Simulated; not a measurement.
# ZnLa, revPBE: a self-consistent calculation at fixed positions

Program: an electronic-structure code (development build), plane waves with its own PAW datasets. The cell is a known structure type with other elements put in, then strained and with its atoms displaced. It was generated, and needn't be a real material.

## Input

Lengths are in Å, energies in eV and positions fractional. Keys for the starting density, mixing and convergence are left out.

```yaml
crystal:
  lattice:
    - [3.914547, -0.000995, -0.001332]
    - [-0.000995, 3.912958, -0.001704]
    - [-0.001332, -0.001704, 3.916294]
  atoms:
    - { symbol: Zn, position: [0.554208, 0.587508, 0.498923] }
    - { symbol: La, position: [0.034517, 0.987829, 0.978269] }
kpoints:
  mp_grid: { grid: [5, 5, 5], shift: [0.5, 0.5, 0.5] }
magnetization:
  spin_polarized: false
scf:
  occupations: { method: gaussian, width: 0.0408 }
  lower_state_search: "off"
hamiltonian:
  pseudopotentials: { kind: paw }
  xc: revpbe
basis:
  ecutwfc: 420
```

## Result

- Free energy: -9580.2976 eV per cell, -4790.1488 eV per atom (its zero depends on the PAW datasets)
- Energy extrapolated to zero smearing: -9580.2949 eV per cell
- Valence electrons: 23
- k-points at the start of the run: 63
- Spin: not polarised

Electrons near each atom are the smooth valence density's integral over a sphere (radii in Å: Zn 1.40, La 1.40). The spheres may overlap, only waves up to 11 Å⁻¹ are summed, and the values aren't ionic charges.

| Atom | Electrons |
|---|---|
| Zn 1 | 11.10 |
| La 2 | 8.19 |

Long-wave Fourier components of the smooth valence density, as its integral over the cell times exp(-iG·r), in electrons:

| h k l | d, Å | Re | Im |
|---|---|---|---|
| 0 0 1 | 3.916 | -3.91 | 0.73 |
| 1 0 0 | 3.914 | -3.44 | 1.98 |
| 0 1 0 | 3.913 | -2.43 | 5.50 |
| 1 0 -1 | 2.770 | 10.7 | -3.91 |
| 0 1 -1 | 2.769 | 10.2 | -4.45 |
| 1 -1 0 | 2.768 | 11.1 | 0.69 |
| 1 0 1 | 2.768 | 11.0 | -2.91 |
| 0 1 1 | 2.767 | 10.2 | -3.44 |
| 1 1 0 | 2.767 | 8.38 | -6.72 |
| 1 1 -1 | 2.261 | -2.20 | 4.83 |
| 1 -1 1 | 2.261 | -4.60 | -1.84 |
| 1 -1 -1 | 2.260 | -4.79 | -2.33 |
| 1 1 1 | 2.259 | -2.18 | 5.36 |
| 0 0 2 | 1.958 | 7.55 | 0.44 |

This state isn't known to be the ground state.
